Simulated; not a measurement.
# Sr2Ge4Cd4, r2SCAN: a self-consistent calculation at fixed positions

Program: an electronic-structure code (development build), plane waves with its own PAW datasets. The cell is disordered. It was generated, and needn't be a real material.

## Input

Lengths are in Å, energies in eV and positions fractional. Keys for the starting density, mixing and convergence are left out.

```yaml
crystal:
  lattice:
    - [6.150411, -0.099277, 0.109722]
    - [0.148464, 6.389243, 1.19836]
    - [-0.137957, 0.893878, 7.095596]
  atoms:
    - { symbol: Sr, position: [0.927518, 0.779924, 0.918324] }
    - { symbol: Sr, position: [0.429537, 0.926302, 0.114377] }
    - { symbol: Ge, position: [0.388082, 0.817665, 0.711252] }
    - { symbol: Ge, position: [0.207442, 0.370493, 0.021787] }
    - { symbol: Ge, position: [0.401771, 0.296235, 0.701954] }
    - { symbol: Ge, position: [0.261943, 0.159831, 0.409259] }
    - { symbol: Cd, position: [0.588694, 0.432762, 0.196179] }
    - { symbol: Cd, position: [0.026682, 0.773281, 0.438194] }
    - { symbol: Cd, position: [0.80343, 0.28456, 0.891769] }
    - { symbol: Cd, position: [0.829826, 0.168035, 0.522999] }
kpoints:
  mp_grid: { grid: [3, 3, 3], shift: [0.5, 0.0, 0.5] }
magnetization:
  spin_polarized: false
scf:
  occupations: { method: cold, width: 0.0583 }
  lower_state_search: "off"
hamiltonian:
  pseudopotentials: { kind: paw }
  xc: r2scan
basis:
  ecutwfc: 500
```

## Result

- Free energy: -57393.0378 eV per cell, -5739.3038 eV per atom (its zero depends on the PAW datasets)
- Energy extrapolated to zero smearing: -57393.0375 eV per cell
- Valence electrons: 156
- k-points at the start of the run: 14
- Spin: not polarised

Electrons near each atom are the smooth valence density's integral over a sphere (radii in Å: Sr 1.40, Ge 1.40, Cd 1.40). The spheres may overlap, only waves up to 11 Å⁻¹ are summed, and the values aren't ionic charges.

| Atom | Electrons |
|---|---|
| Sr 1 | 8.08 |
| Sr 2 | 8.10 |
| Ge 3 | 12.71 |
| Ge 4 | 12.87 |
| Ge 5 | 12.70 |
| Ge 6 | 12.91 |
| Cd 7 | 18.79 |
| Cd 8 | 18.67 |
| Cd 9 | 18.76 |
| Cd 10 | 18.72 |

Long-wave Fourier components of the smooth valence density, as its integral over the cell times exp(-iG·r), in electrons:

| h k l | d, Å | Re | Im |
|---|---|---|---|
| 0 0 1 | 6.812 | -6.40 | 4.61 |
| 0 1 0 | 6.192 | -0.60 | -31.8 |
| 1 0 0 | 6.152 | -0.55 | -0.90 |
| 0 1 1 | 5.491 | -22.2 | 1.37 |
| 1 0 -1 | 4.582 | -12.0 | 5.27 |
| 1 0 1 | 4.550 | -16.0 | 6.84 |
| 1 1 0 | 4.390 | 24.8 | 5.86 |
| 1 -1 0 | 4.338 | -4.77 | -18.3 |
| 1 1 1 | 4.107 | -9.07 | -8.64 |
| 1 -1 -1 | 4.087 | 15.4 | 30.8 |
| 0 1 -1 | 4.013 | -29.3 | -15.2 |
| 0 1 2 | 3.464 | 12.3 | -0.75 |
| 0 0 2 | 3.406 | 16.1 | 6.44 |
| 1 1 -1 | 3.379 | -10.1 | -11.7 |

This state isn't known to be the ground state.
